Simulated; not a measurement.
# P6La10, a composed functional: a self-consistent calculation at fixed positions

Program: an electronic-structure code (development build), plane waves with its own PAW datasets. The cell is a known structure type with other elements put in, then strained and with its atoms displaced. It was generated, and needn't be a real material.

## Input

Lengths are in Å, energies in eV and positions fractional. Keys for the starting density, mixing and convergence are left out.

```yaml
crystal:
  lattice:
    - [0.038586, 7.930421, 0.003836]
    - [7.878866, 0.038586, -0.086799]
    - [4.035486, 3.981111, -6.755431]
  atoms:
    - { symbol: P, position: [0.236102, 0.254865, 0.51902] }
    - { symbol: P, position: [0.759873, 0.742593, 0.489986] }
    - { symbol: P, position: [0.879353, 0.384194, 0.023719] }
    - { symbol: P, position: [0.394913, 0.102383, 0.025173] }
    - { symbol: P, position: [0.112877, 0.61475, 0.010754] }
    - { symbol: P, position: [0.632978, 0.879484, 0.001604] }
    - { symbol: La, position: [0.999917, 0.02113, 0.980119] }
    - { symbol: La, position: [0.483628, 0.488477, 0.018584] }
    - { symbol: La, position: [0.817261, 0.34013, 0.692407] }
    - { symbol: La, position: [0.312593, 0.444567, 0.698309] }
    - { symbol: La, position: [0.462606, 0.970847, 0.726713] }
    - { symbol: La, position: [0.0026, 0.832077, 0.682303] }
    - { symbol: La, position: [0.672258, 0.508989, 0.306126] }
    - { symbol: La, position: [0.196222, 0.705971, 0.285943] }
    - { symbol: La, position: [0.03066, 0.181866, 0.294918] }
    - { symbol: La, position: [0.499565, 0.021428, 0.331129] }
kpoints:
  mp_grid: { grid: [3, 3, 3], shift: [0.5, 0.5, 0.5] }
magnetization:
  spin_polarized: false
scf:
  occupations: { method: methfessel_paxton, width: 0.1849 }
  lower_state_search: "off"
hamiltonian:
  pseudopotentials: { kind: paw }
  xc:
    exchange: { pbe: { weight: 1.0, kappa: 1.274, mu: 0.1138 } }
    correlation: pbe
total_charge: 1
basis:
  ecutwfc: 420
```

## Result

- Free energy: -65867.0093 eV per cell, -4116.6881 eV per atom (its zero depends on the PAW datasets)
- Energy extrapolated to zero smearing: -65867.0086 eV per cell
- Valence electrons: 139
- k-points at the start of the run: 14
- Spin: not polarised

Electrons near each atom are the smooth valence density's integral over a sphere (radii in Å: P 1.39, La 1.40). The spheres may overlap, only waves up to 11 Å⁻¹ are summed, and the values aren't ionic charges.

| Atom | Electrons |
|---|---|
| P 1 | 4.44 |
| P 2 | 4.30 |
| P 3 | 4.45 |
| P 4 | 4.52 |
| P 5 | 4.43 |
| P 6 | 4.42 |
| La 7 | 8.30 |
| La 8 | 8.27 |
| La 9 | 8.25 |
| La 10 | 8.29 |
| La 11 | 8.27 |
| La 12 | 8.26 |
| La 13 | 8.29 |
| La 14 | 8.31 |
| La 15 | 8.29 |
| La 16 | 8.27 |

Long-wave Fourier components of the smooth valence density, as its integral over the cell times exp(-iG·r), in electrons:

| h k l | d, Å | Re | Im |
|---|---|---|---|
| 0 1 1 | 6.862 | 1.46 | 1.49 |
| 1 0 0 | 6.831 | -0.14 | -4.78 |
| 1 0 1 | 6.824 | 0.04 | 1.73 |
| 0 1 0 | 6.728 | 0.95 | -2.85 |
| 0 0 1 | 6.713 | 3.15 | -0.99 |
| 1 1 1 | 5.616 | 0.02 | -1.59 |
| 1 -1 0 | 5.561 | 1.20 | -3.27 |
| 1 1 2 | 4.340 | 3.91 | 1.94 |
| 1 -1 -1 | 4.318 | 2.61 | 2.45 |
| 1 1 0 | 4.276 | 3.87 | -3.25 |
| 1 -1 1 | 4.248 | 2.40 | 3.93 |
| 2 0 1 | 3.965 | -4.63 | 1.07 |
| 0 2 1 | 3.938 | -8.59 | -0.56 |
| 0 1 2 | 3.929 | -1.35 | 6.14 |

This state isn't known to be the ground state.
